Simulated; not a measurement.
# Ir2Se4In16, r2SCAN: a self-consistent calculation at fixed positions

Program: an electronic-structure code (development build), plane waves with its own PAW datasets. The cell is disordered. It was generated, and needn't be a real material.

## Input

Lengths are in Å, energies in eV and positions fractional. Keys for the starting density, mixing and convergence are left out.

```yaml
crystal:
  lattice:
    - [9.361693, 0.883121, -2.172679]
    - [1.245653, 7.626607, 0.282387]
    - [0.78394, 2.542828, 7.831959]
  atoms:
    - { symbol: Ir, position: [0.926055, 0.679747, 0.797068] }
    - { symbol: Ir, position: [0.102744, 0.950571, 0.791342] }
    - { symbol: Se, position: [0.319609, 0.052769, 0.158815] }
    - { symbol: Se, position: [0.844567, 0.168184, 0.901719] }
    - { symbol: Se, position: [0.837081, 0.40708, 0.280206] }
    - { symbol: Se, position: [0.092571, 0.296389, 0.850266] }
    - { symbol: In, position: [0.62036, 0.732566, 0.020602] }
    - { symbol: In, position: [0.240936, 0.779866, 0.529537] }
    - { symbol: In, position: [0.801868, 0.493068, 0.582457] }
    - { symbol: In, position: [0.306986, 0.484733, 0.898008] }
    - { symbol: In, position: [0.11322, 0.38649, 0.158477] }
    - { symbol: In, position: [0.546171, 0.776469, 0.644636] }
    - { symbol: In, position: [0.618218, 0.323522, 0.087052] }
    - { symbol: In, position: [0.917238, 0.766479, 0.122206] }
    - { symbol: In, position: [0.461778, 0.197103, 0.400204] }
    - { symbol: In, position: [0.368261, 0.085015, 0.813433] }
    - { symbol: In, position: [0.132208, 0.457733, 0.49374] }
    - { symbol: In, position: [0.770169, 0.11025, 0.585633] }
    - { symbol: In, position: [0.983873, 0.055309, 0.256491] }
    - { symbol: In, position: [0.550085, 0.357798, 0.712265] }
    - { symbol: In, position: [0.72455, 0.909928, 0.341395] }
    - { symbol: In, position: [0.484708, 0.655631, 0.342358] }
kpoints:
  mp_grid: { grid: [2, 3, 3], shift: [0.0, 0.5, 0.5] }
magnetization:
  spin_polarized: false
scf:
  occupations: { method: fermi_dirac, width: 0.0166 }
  lower_state_search: "off"
hamiltonian:
  pseudopotentials: { kind: paw }
  xc: r2scan
basis:
  ecutwfc: 500
```

## Result

- Free energy: -135593.0983 eV per cell, -6163.3227 eV per atom (its zero depends on the PAW datasets)
- Energy extrapolated to zero smearing: -135593.0918 eV per cell
- Valence electrons: 306
- k-points at the start of the run: 10
- Spin: not polarised

Electrons near each atom are the smooth valence density's integral over a sphere (radii in Å: Ir 1.40, Se 1.40, In 1.40). The spheres may overlap, only waves up to 11 Å⁻¹ are summed, and the values aren't ionic charges.

| Atom | Electrons |
|---|---|
| Ir 1 | 15.61 |
| Ir 2 | 15.55 |
| Se 3 | 14.98 |
| Se 4 | 15.05 |
| Se 5 | 15.08 |
| Se 6 | 15.01 |
| In 7 | 11.43 |
| In 8 | 11.41 |
| In 9 | 11.47 |
| In 10 | 11.40 |
| In 11 | 11.44 |
| In 12 | 11.46 |
| In 13 | 11.45 |
| In 14 | 11.44 |
| In 15 | 11.40 |
| In 16 | 11.39 |
| In 17 | 11.35 |
| In 18 | 11.41 |
| In 19 | 11.43 |
| In 20 | 11.50 |
| In 21 | 11.47 |
| In 22 | 11.42 |

Long-wave Fourier components of the smooth valence density, as its integral over the cell times exp(-iG·r), in electrons:

| h k l | d, Å | Re | Im |
|---|---|---|---|
| 1 0 0 | 9.193 | 16.9 | 14.1 |
| 0 0 1 | 7.590 | 8.98 | 11.6 |
| 0 1 0 | 6.922 | -1.66 | -19.3 |
| 0 1 1 | 6.529 | 4.12 | -17.7 |
| 1 1 0 | 6.515 | -8.07 | -14.2 |
| 1 0 -1 | 6.510 | 6.15 | -16.2 |
| 1 1 1 | 5.614 | -16.8 | 9.62 |
| 1 0 1 | 5.362 | 29.2 | 0.76 |
| 1 -1 -1 | 5.074 | 21.0 | -7.57 |
| 1 -1 0 | 4.888 | 2.53 | -2.60 |
| 2 0 0 | 4.596 | 3.87 | 6.91 |
| 2 1 0 | 4.476 | -5.51 | 25.0 |
| 1 1 -1 | 4.468 | -0.96 | -14.5 |
| 0 1 -1 | 4.344 | 8.63 | -14.2 |

This state isn't known to be the ground state.
